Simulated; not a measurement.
# PtSb2, PBE: a self-consistent calculation at fixed positions

Program: an electronic-structure code (development build), plane waves with its own PAW datasets. The cell is a crystal's, with a point defect. It was generated, and needn't be a real material.

## Input

Lengths are in Å, energies in eV and positions fractional. Keys for the starting density, mixing and convergence are left out.

```yaml
crystal:
  lattice:
    - [2.08977, 3.567625, -0.044882]
    - [-2.106334, 3.577188, -0.034588]
    - [-0.01364, -0.060791, 5.422712]
  atoms:
    - { symbol: Pt, position: [0.995961, 0.014937, 0.985522] }
    - { symbol: Sb, position: [0.348222, 0.302027, 0.263614] }
    - { symbol: Sb, position: [0.640311, 0.657548, 0.769243] }
kpoints:
  mp_grid: { grid: [5, 5, 4], shift: [0.5, 0.0, 0.5] }
magnetization:
  spin_polarized: false
scf:
  occupations: { method: gaussian, width: 0.0881 }
  lower_state_search: "off"
hamiltonian:
  pseudopotentials: { kind: paw }
  xc: pbe
basis:
  ecutwfc: 420
```

## Result

- Free energy: -25492.7426 eV per cell, -8497.5809 eV per atom (its zero depends on the PAW datasets)
- Energy extrapolated to zero smearing: -25492.7393 eV per cell
- Valence electrons: 48
- k-points at the start of the run: 50
- Spin: not polarised

Electrons near each atom are the smooth valence density's integral over a sphere (radii in Å: Pt 1.40, Sb 1.40). The spheres may overlap, only waves up to 11 Å⁻¹ are summed, and the values aren't ionic charges.

| Atom | Electrons |
|---|---|
| Pt 1 | 17.07 |
| Sb 2 | 12.94 |
| Sb 3 | 13.06 |

Long-wave Fourier components of the smooth valence density, as its integral over the cell times exp(-iG·r), in electrons:

| h k l | d, Å | Re | Im |
|---|---|---|---|
| 0 0 1 | 5.422 | 15.6 | 1.35 |
| 0 1 0 | 3.625 | 3.77 | -2.31 |
| 1 0 0 | 3.611 | 0.34 | -0.13 |
| 1 1 0 | 3.572 | 3.63 | -2.32 |
| 1 0 -1 | 3.027 | 24.7 | 1.21 |
| 0 1 -1 | 3.023 | 26.1 | 1.57 |
| 1 1 -1 | 3.014 | -4.67 | -5.96 |
| 0 1 1 | 3.004 | -5.13 | -0.43 |
| 1 0 1 | 2.984 | -3.37 | 2.20 |
| 1 1 1 | 2.953 | 26.0 | 1.12 |
| 0 0 2 | 2.711 | -6.21 | 5.10 |
| 1 0 -2 | 2.184 | 15.2 | 0.81 |
| 1 1 -2 | 2.183 | 12.2 | 0.13 |
| 0 1 -2 | 2.178 | 12.7 | -0.01 |

This state isn't known to be the ground state.
